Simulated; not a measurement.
# Au2Sb4, a composed functional: a self-consistent calculation at fixed positions

Program: an electronic-structure code (development build), plane waves with its own PAW datasets. The cell is strained, with displaced atoms. It was generated, and needn't be a real material.

## Input

Lengths are in Å, energies in eV and positions fractional. Keys for the starting density, mixing and convergence are left out.

```yaml
crystal:
  lattice:
    - [-3.345352, 6.672475, 3.348085]
    - [3.334964, 0.001075, 3.335546]
    - [3.334222, 3.329763, 0.001818]
  atoms:
    - { symbol: Au, position: [0.983931, 0.958321, 0.034227] }
    - { symbol: Au, position: [0.502028, 0.523881, 0.96132] }
    - { symbol: Sb, position: [0.125513, 0.366515, 0.258964] }
    - { symbol: Sb, position: [0.615881, 0.894382, 0.241496] }
    - { symbol: Sb, position: [0.373595, 0.114764, 0.760204] }
    - { symbol: Sb, position: [0.880069, 0.624124, 0.730964] }
kpoints:
  mp_grid: { grid: [1, 3, 3], shift: [0, 0, 0] }
magnetization:
  spin_polarized: false
scf:
  occupations: { method: fermi_dirac }
hamiltonian:
  pseudopotentials: { kind: paw }
  xc:
    exchange: pbe
    correlation: pbe
    exx: { coeff: 0.192, omega: 0.32 }
basis:
  ecutwfc: 420
```

## Result

The hybrid ran on the mesh above. Its free energy and density were then corrected to a 3×5×5 mesh, by adding the change that a PBE run showed between the two meshes.

- Free energy: -52253.1378 eV per cell, -8708.8563 eV per atom (its zero depends on the PAW datasets)
- Valence electrons: 98
- k-points at the start of the run: 5
- Spin: not polarised

Electrons near each atom are the smooth valence density's integral over a sphere (radii in Å: Au 1.40, Sb 1.40). The spheres may overlap, only waves up to 11 Å⁻¹ are summed, and the values aren't ionic charges.

| Atom | Electrons |
|---|---|
| Au 1 | 17.97 |
| Au 2 | 17.97 |
| Sb 3 | 13.02 |
| Sb 4 | 13.05 |
| Sb 5 | 13.03 |
| Sb 6 | 13.06 |

Long-wave Fourier components of the smooth valence density, as its integral over the cell times exp(-iG·r), in electrons:

| h k l | d, Å | Re | Im |
|---|---|---|---|
| 1 0 0 | 7.718 | -0.26 | 1.00 |
| 0 1 1 | 4.022 | 0.54 | -2.03 |
| 0 1 0 | 4.021 | 1.38 | 4.94 |
| 1 0 1 | 4.016 | -2.10 | -4.74 |
| 2 0 0 | 3.859 | 29.4 | 2.51 |
| 1 1 1 | 3.851 | 29.1 | 3.23 |
| 1 -1 0 | 3.849 | 25.5 | -0.49 |
| 0 0 1 | 3.848 | 26.7 | 0.32 |
| 1 1 0 | 3.338 | -13.8 | 2.15 |
| 1 -1 -1 | 3.337 | -12.8 | -0.44 |
| 2 0 1 | 3.333 | -13.0 | 1.49 |
| 2 1 1 | 3.063 | 0.28 | 2.08 |
| 1 0 -1 | 3.062 | -2.00 | 5.70 |
| 2 -1 0 | 3.061 | 1.94 | -4.04 |

This state isn't known to be the ground state.
